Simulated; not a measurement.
# Ge3Li3Cd3, PBE0: a self-consistent calculation at fixed positions

Program: an electronic-structure code (development build), plane waves with its own PAW datasets. The cell is a known structure type with other elements put in, then strained and with its atoms displaced. It was generated, and needn't be a real material.

## Input

Lengths are in Å, energies in eV and positions fractional. Keys for the starting density, mixing and convergence are left out.

```yaml
crystal:
  lattice:
    - [6.735478, -0.000402, 0.000165]
    - [-3.368087, 5.83401, 8.1e-05]
    - [9.7e-05, 0.000111, 3.953673]
  atoms:
    - { symbol: Ge, position: [0.002374, 0.998253, 0.014806] }
    - { symbol: Li, position: [0.598457, 0.025274, 0.986322] }
    - { symbol: Li, position: [0.397463, 0.388832, 0.00462] }
    - { symbol: Li, position: [0.016547, 0.605679, 0.971869] }
    - { symbol: Ge, position: [0.336719, 0.649738, 0.473159] }
    - { symbol: Ge, position: [0.64838, 0.344882, 0.514382] }
    - { symbol: Cd, position: [0.265642, 0.010492, 0.477216] }
    - { symbol: Cd, position: [0.74896, 0.736984, 0.466125] }
    - { symbol: Cd, position: [0.944661, 0.194853, 0.527058] }
kpoints:
  mp_grid: { grid: [2, 2, 3], shift: [0, 0, 0] }
magnetization:
  spin_polarized: false
scf:
  occupations: { method: fermi_dirac }
hamiltonian:
  pseudopotentials: { kind: paw }
  xc: pbe0
basis:
  ecutwfc: 420
```

## Result

The hybrid ran on the mesh above. Its free energy and density were then corrected to a 3×3×5 mesh, by adding the change that a PBE run showed between the two meshes.

- Free energy: -38273.1723 eV per cell, -4252.5747 eV per atom (its zero depends on the PAW datasets)
- Valence electrons: 111
- k-points at the start of the run: 8
- Spin: not polarised

Electrons near each atom are the smooth valence density's integral over a sphere (radii in Å: Ge 1.40, Li 1.40, Cd 1.40). The spheres may overlap, only waves up to 11 Å⁻¹ are summed, and the values aren't ionic charges.

| Atom | Electrons |
|---|---|
| Ge 1 | 13.33 |
| Li 2 | 2.70 |
| Li 3 | 2.82 |
| Li 4 | 2.64 |
| Ge 5 | 12.84 |
| Ge 6 | 13.12 |
| Cd 7 | 19.03 |
| Cd 8 | 19.14 |
| Cd 9 | 19.04 |

Long-wave Fourier components of the smooth valence density, as its integral over the cell times exp(-iG·r), in electrons:

| h k l | d, Å | Re | Im |
|---|---|---|---|
| 0 1 0 | 5.834 | 18.9 | -0.78 |
| 1 -1 0 | 5.834 | 18.8 | -2.29 |
| 1 0 0 | 5.833 | 11.8 | 4.98 |
| 0 0 1 | 3.954 | -50.6 | -4.28 |
| 1 -2 0 | 3.368 | 12.3 | -20.2 |
| 1 1 0 | 3.368 | 21.0 | -20.7 |
| 2 -1 0 | 3.368 | 9.61 | 27.3 |
| 0 1 1 | 3.273 | 10.0 | -1.19 |
| 1 -1 1 | 3.273 | 0.43 | -3.14 |
| 1 0 1 | 3.273 | 6.27 | -2.52 |
| 1 -1 -1 | 3.273 | 4.74 | 4.94 |
| 0 1 -1 | 3.273 | -4.10 | 1.76 |
| 1 0 -1 | 3.273 | 10.6 | -6.75 |
| 0 2 0 | 2.917 | -4.60 | -12.9 |

This state isn't known to be the ground state.
